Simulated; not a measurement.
# Ag2Br2Cu2Yb2Ge2, PBE: a self-consistent calculation at fixed positions

Program: an electronic-structure code (development build), plane waves with its own PAW datasets. The cell is a stack of two films. It was generated, and needn't be a real material.

## Input

Lengths are in Å, energies in eV and positions fractional. Keys for the starting density, mixing and convergence are left out.

```yaml
crystal:
  lattice:
    - [4.254268, -0.032868, 0.00376]
    - [2.155596, -3.703254, 0.009855]
    - [0.013094, -0.032073, 14.666323]
  atoms:
    - { symbol: Ag, position: [0.594339, 0.213985, 0.052769] }
    - { symbol: Ag, position: [0.922058, 0.495375, 0.276193] }
    - { symbol: Br, position: [0.216649, 0.903193, 0.170501] }
    - { symbol: Br, position: [0.594824, 0.109981, 0.403944] }
    - { symbol: Cu, position: [0.847894, 0.089177, 0.790307] }
    - { symbol: Cu, position: [0.218719, 0.314352, 0.541927] }
    - { symbol: Yb, position: [0.482866, 0.682059, 0.929333] }
    - { symbol: Yb, position: [0.528318, 0.815232, 0.671471] }
    - { symbol: Ge, position: [0.847704, 0.998992, 0.567838] }
    - { symbol: Ge, position: [0.085546, 0.465224, 0.797657] }
kpoints:
  mp_grid: { grid: [5, 5, 2], shift: [0.5, 0.0, 0.5] }
magnetization:
  spin_polarized: false
scf:
  occupations: { method: fermi_dirac }
  lower_state_search: "off"
hamiltonian:
  pseudopotentials: { kind: paw }
  xc: pbe
basis:
  ecutwfc: 420
```

## Result

- Free energy: -70178.4378 eV per cell, -7017.8438 eV per atom (its zero depends on the PAW datasets)
- Energy extrapolated to zero smearing: -70178.2774 eV per cell
- Valence electrons: 166
- k-points at the start of the run: 25
- Spin: not polarised

Electrons near each atom are the smooth valence density's integral over a sphere (radii in Å: Ag 1.40, Br 1.40, Cu 1.40, Yb 1.40, Ge 1.40). The spheres may overlap, only waves up to 11 Å⁻¹ are summed, and the values aren't ionic charges.

| Atom | Electrons |
|---|---|
| Ag 1 | 18.04 |
| Ag 2 | 17.83 |
| Br 3 | 6.06 |
| Br 4 | 6.11 |
| Cu 5 | 18.69 |
| Cu 6 | 18.70 |
| Yb 7 | 22.05 |
| Yb 8 | 22.26 |
| Ge 9 | 13.18 |
| Ge 10 | 13.16 |

Long-wave Fourier components of the smooth valence density, as its integral over the cell times exp(-iG·r), in electrons:

| h k l | d, Å | Re | Im |
|---|---|---|---|
| 0 0 1 | 14.666 | 0.47 | 38.5 |
| 0 0 2 | 7.333 | -4.54 | -8.65 |
| 0 0 3 | 4.889 | 1.18 | 17.8 |
| 1 1 0 | 3.709 | -11.5 | -2.01 |
| 0 1 0 | 3.687 | 2.14 | -6.46 |
| 0 0 4 | 3.667 | 18.0 | -29.7 |
| 1 0 0 | 3.660 | -10.1 | 15.0 |
| 1 1 1 | 3.599 | 35.5 | 0.65 |
| 1 1 -1 | 3.593 | 28.4 | -12.4 |
| 0 1 1 | 3.579 | -21.2 | 25.3 |
| 0 1 -1 | 3.572 | 2.74 | -9.45 |
| 1 0 -1 | 3.552 | -19.7 | 18.1 |
| 1 0 1 | 3.551 | -23.1 | -1.73 |
| 1 1 2 | 3.315 | 18.7 | 27.4 |

This state isn't known to be the ground state.
